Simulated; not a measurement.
# Al4Sr, r2SCAN: a self-consistent calculation at fixed positions

Program: an electronic-structure code (development build), plane waves with its own PAW datasets. The cell is strained, with displaced atoms. It was generated, and needn't be a real material.

## Input

Lengths are in Å, energies in eV and positions fractional. Keys for the starting density, mixing and convergence are left out.

```yaml
crystal:
  lattice:
    - [-0.172888, 4.755813, 0.068663]
    - [4.336089, -0.172888, 0.040133]
    - [2.031507, 2.205759, -5.36043]
  atoms:
    - { symbol: Al, position: [0.748243, 0.229083, 0.514053] }
    - { symbol: Al, position: [0.231794, 0.738713, 0.485068] }
    - { symbol: Al, position: [0.441329, 0.44501, 0.180208] }
    - { symbol: Al, position: [0.647235, 0.609223, 0.762665] }
    - { symbol: Sr, position: [0.011692, 0.03712, 0.975809] }
kpoints:
  mp_grid: { grid: [4, 5, 4], shift: [0.0, 0.0, 0.5] }
magnetization:
  spin_polarized: false
scf:
  occupations: { method: fermi_dirac }
  lower_state_search: "off"
hamiltonian:
  pseudopotentials: { kind: paw }
  xc: r2scan
basis:
  ecutwfc: 500
```

## Result

- Free energy: -5717.0692 eV per cell, -1143.4138 eV per atom (its zero depends on the PAW datasets)
- Energy extrapolated to zero smearing: -5717.0458 eV per cell
- Valence electrons: 22
- k-points at the start of the run: 40
- Spin: not polarised

Electrons near each atom are the smooth valence density's integral over a sphere (radii in Å: Al 1.40, Sr 1.40). The spheres may overlap, only waves up to 11 Å⁻¹ are summed, and the values aren't ionic charges.

| Atom | Electrons |
|---|---|
| Al 1 | 2.01 |
| Al 2 | 1.99 |
| Al 3 | 2.19 |
| Al 4 | 2.35 |
| Sr 5 | 8.06 |

Long-wave Fourier components of the smooth valence density, as the integral over the cell of the density times exp(-iG·r), in electrons:

| h k l | d, Å | Re | Im |
|---|---|---|---|
| 0 0 1 | 5.412 | 4.68 | 1.31 |
| 1 0 0 | 4.396 | 4.47 | 0.20 |
| 1 0 1 | 4.295 | 3.85 | 0.71 |
| 0 1 0 | 4.046 | 3.87 | -1.03 |
| 0 1 1 | 3.990 | 4.52 | -0.51 |
| 1 -1 0 | 3.326 | 5.10 | 0.70 |
| 1 1 1 | 3.081 | 4.61 | -1.27 |
| 1 0 -1 | 2.916 | 4.69 | -1.15 |
| 1 -1 -1 | 2.842 | 5.12 | -0.06 |
| 1 0 2 | 2.829 | 4.62 | 0.97 |
| 1 -1 1 | 2.825 | 5.08 | 1.30 |
| 0 1 -1 | 2.799 | 4.00 | -1.64 |
| 0 1 2 | 2.744 | 4.31 | 0.28 |
| 1 1 0 | 2.719 | 4.61 | -1.25 |

This state isn't known to be the ground state.
